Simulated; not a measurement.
# P2Cu2Ca, r2SCAN: a self-consistent calculation at fixed positions

Program: an electronic-structure code (development build), plane waves with its own PAW datasets. The cell is a known structure type with other elements put in, at an estimated volume. It was generated, and needn't be a real material.

## Input

Lengths are in Å, energies in eV and positions fractional. Keys for the starting density, mixing and convergence are left out.

```yaml
crystal:
  lattice:
    - [0.0, 3.91375041, 0.0]
    - [3.91375041, 0.0, 0.0]
    - [1.9568747, 1.9568747, -5.06858504]
  atoms:
    - { symbol: P, position: [0.3643, 0.3643, 0.2714] }
    - { symbol: P, position: [0.6357, 0.6357, 0.7286] }
    - { symbol: Cu, position: [0.75, 0.25, 0.5] }
    - { symbol: Cu, position: [0.25, 0.75, 0.5] }
    - { symbol: Ca, position: [0.0, 0.0, 0.0] }
kpoints:
  mp_grid: { grid: [5, 5, 4], shift: [0.0, 0.0, 0.0] }
magnetization:
  spin_polarized: false
scf:
  occupations: { method: fermi_dirac }
  lower_state_search: "off"
hamiltonian:
  pseudopotentials: { kind: paw }
  xc: r2scan
basis:
  ecutwfc: 500
```

## Result

- Free energy: -16605.4381 eV per cell, -3321.0876 eV per atom (its zero depends on the PAW datasets)
- Energy extrapolated to zero smearing: -16605.4125 eV per cell
- Valence electrons: 58
- k-points at the start of the run: 33
- Spin: not polarised

Electrons near each atom are the smooth valence density's integral over a sphere (radii in Å: P 1.39, Cu 1.40, Ca 1.40). The spheres may overlap, only waves up to 11 Å⁻¹ are summed, and the values aren't ionic charges.

| Atom | Electrons |
|---|---|
| P 1 | 4.84 |
| P 2 | 4.84 |
| Cu 3 | 19.08 |
| Cu 4 | 19.08 |
| Ca 5 | 8.47 |

Long-wave Fourier components of the smooth valence density, as its integral over the cell times exp(-iG·r), in electrons:

| h k l | d, Å | Re | Im |
|---|---|---|---|
| 0 0 1 | 5.069 | -27.4 | 0.00 |
| 0 1 0 | 3.651 | 3.12 | 0.00 |
| 1 0 0 | 3.651 | 3.12 | 0.00 |
| 0 1 1 | 3.651 | 3.12 | 0.00 |
| 1 0 1 | 3.651 | 3.12 | 0.00 |
| 1 -1 0 | 2.767 | -19.9 | 0.00 |
| 1 1 1 | 2.767 | -20.0 | 0.00 |
| 0 1 -1 | 2.558 | 6.78 | 0.00 |
| 1 0 -1 | 2.558 | 6.78 | 0.00 |
| 0 1 2 | 2.558 | 6.77 | 0.00 |
| 1 0 2 | 2.558 | 6.77 | 0.00 |
| 0 0 2 | 2.534 | 29.2 | 0.00 |
| 1 1 0 | 2.429 | 30.4 | 0.00 |
| 1 -1 1 | 2.429 | 30.4 | 0.00 |

This state isn't known to be the ground state.
